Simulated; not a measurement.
# VNi2, a composed functional +U: a self-consistent calculation at fixed positions

Program: an electronic-structure code (development build), plane waves with its own PAW datasets. The cell matches entry 1523674 of the Crystallography Open Database, at 1.033 times its volume per atom.

## Input

Lengths are in Å, energies in eV and positions fractional. Keys for the starting density, mixing and convergence are left out.

```yaml
crystal:
  lattice:
    - [-1.29331104, 3.86173883, 1.79365411]
    - [1.29331104, -3.86173883, 1.79365411]
    - [1.29331104, 3.86173883, -1.79365411]
  atoms:
    - { symbol: V, position: [0.0, 0.0, 0.0] }
    - { symbol: Ni, position: [0.334, 0.0, 0.334] }
    - { symbol: Ni, position: [0.666, 0.0, 0.666] }
kpoints:
  mp_grid: { grid: [6, 8, 7], shift: [0.5, 0.5, 0.0] }
magnetization:
  spin_polarized: false
scf:
  occupations: { method: gaussian, width: 0.1718 }
  lower_state_search: "off"
hamiltonian:
  pseudopotentials: { kind: paw }
  xc: { exchange: rpbe, correlation: none }
  hubbard:
    projectors: all-electron-ortho-atomic
    sites:
      - { species: Ni, l: d, u_eff: 6.71 }
      - { species: V, l: d, u_eff: 6.15 }
basis:
  ecutwfc: 420
```

## Result

- Free energy: -14493.6078 eV per cell, -4831.2026 eV per atom (its zero depends on the PAW datasets)
- Energy extrapolated to zero smearing: -14493.5939 eV per cell
- Valence electrons: 49
- k-points at the start of the run: 168
- Spin: not polarised

Electrons near each atom are the smooth valence density's integral over a sphere (radii in Å: V 1.40, Ni 1.38). The spheres may overlap, only waves up to 11 Å⁻¹ are summed, and the values aren't ionic charges.

| Atom | Electrons |
|---|---|
| V 1 | 12.32 |
| Ni 2 | 18.03 |
| Ni 3 | 18.03 |

Eigenvalues of the Hubbard occupation matrices (for one spin):

- V 1 3d: 0.08 0.10 0.15 0.69 0.83
- Ni 2 3d: 0.90 0.91 0.92 0.92 0.93
- Ni 3 3d: 0.90 0.91 0.92 0.92 0.93

Long-wave Fourier components of the smooth valence density, as its integral over the cell times exp(-iG·r), in electrons:

| h k l | d, Å | Re | Im |
|---|---|---|---|
| 1 -1 1 | 3.862 | -5.26 | 0.00 |
| 0 1 -1 | 3.253 | -5.60 | 0.00 |
| 1 0 0 | 3.253 | -5.59 | 0.00 |
| 1 -1 0 | 2.453 | -5.37 | 0.00 |
| 0 0 1 | 2.453 | -5.36 | 0.00 |
| 1 0 -1 | 2.098 | 28.0 | 0.00 |
| 0 1 0 | 2.098 | 27.9 | 0.00 |
| 1 -2 2 | 2.092 | 28.0 | 0.00 |
| 2 -1 1 | 2.092 | 28.0 | 0.00 |
| 2 -2 2 | 1.931 | -5.10 | 0.00 |
| 1 -2 1 | 1.844 | -4.56 | 0.00 |
| 2 -1 0 | 1.844 | -4.55 | 0.00 |
| 0 1 -2 | 1.844 | -4.57 | 0.00 |
| 1 0 1 | 1.844 | -4.55 | 0.00 |

A later search on this cell and these settings reached a lower state, so the state above isn't the ground state.
